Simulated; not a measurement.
# Cd2Ti2Ir6, PBE: a self-consistent calculation at fixed positions

Program: an electronic-structure code (development build), plane waves with its own PAW datasets. The cell is a known structure type with other elements put in, at an estimated volume. It was generated, and needn't be a real material.

## Input

Lengths are in Å, energies in eV and positions fractional. Keys for the starting density, mixing and convergence are left out.

```yaml
crystal:
  lattice:
    - [2.647472, -1.951888, -4.864084]
    - [0.0, 3.289218, -4.864084]
    - [3.86408, 1.951888, 4.864084]
  atoms:
    - { symbol: Cd, position: [0.342, 0.342, 0.026] }
    - { symbol: Cd, position: [0.658, 0.658, 0.974] }
    - { symbol: Ti, position: [0.156, 0.156, 0.468] }
    - { symbol: Ti, position: [0.844, 0.844, 0.532] }
    - { symbol: Ir, position: [0.54, 0.97, 0.77] }
    - { symbol: Ir, position: [0.26, 0.54, 0.77] }
    - { symbol: Ir, position: [0.97, 0.26, 0.77] }
    - { symbol: Ir, position: [0.46, 0.03, 0.23] }
    - { symbol: Ir, position: [0.74, 0.46, 0.23] }
    - { symbol: Ir, position: [0.03, 0.74, 0.23] }
kpoints:
  mp_grid: { grid: [4, 4, 3], shift: [0.5, 0.5, 0.5] }
magnetization:
  spin_polarized: false
scf:
  occupations: { method: fermi_dirac, width: 0.0125 }
  lower_state_search: "off"
hamiltonian:
  pseudopotentials: { kind: paw }
  xc: pbe
basis:
  ecutwfc: 420
```

## Result

- Free energy: -93098.6777 eV per cell, -9309.8678 eV per atom (its zero depends on the PAW datasets)
- Energy extrapolated to zero smearing: -93098.6749 eV per cell
- Valence electrons: 166
- k-points at the start of the run: 24
- Spin: not polarised

Electrons near each atom are the smooth valence density's integral over a sphere (radii in Å: Cd 1.40, Ti 1.40, Ir 1.40). The spheres may overlap, only waves up to 11 Å⁻¹ are summed, and the values aren't ionic charges.

| Atom | Electrons |
|---|---|
| Cd 1 | 20.71 |
| Cd 2 | 20.71 |
| Ti 3 | 11.78 |
| Ti 4 | 11.78 |
| Ir 5 | 16.40 |
| Ir 6 | 16.40 |
| Ir 7 | 16.40 |
| Ir 8 | 16.40 |
| Ir 9 | 16.40 |
| Ir 10 | 16.40 |

Long-wave Fourier components of the smooth valence density, as its integral over the cell times exp(-iG·r), in electrons:

| h k l | d, Å | Re | Im |
|---|---|---|---|
| 0 0 1 | 5.559 | 25.5 | 0.00 |
| 0 1 0 | 4.864 | -9.01 | 0.00 |
| 1 0 0 | 4.864 | -9.01 | 0.00 |
| 1 1 -1 | 4.864 | -9.01 | 0.00 |
| 1 0 -1 | 4.342 | -34.8 | 0.00 |
| 1 1 0 | 4.342 | -34.8 | 0.00 |
| 0 1 -1 | 4.342 | -34.8 | 0.00 |
| 0 1 1 | 3.224 | -17.9 | 0.00 |
| 1 0 1 | 3.224 | -17.9 | 0.00 |
| 1 1 -2 | 3.224 | -17.9 | 0.00 |
| 2 1 -1 | 2.936 | 14.7 | 0.00 |
| 1 2 -1 | 2.936 | 14.7 | 0.00 |
| 1 -1 0 | 2.936 | 14.7 | 0.00 |
| 1 0 -2 | 2.789 | -5.38 | 0.00 |

This state isn't known to be the ground state.
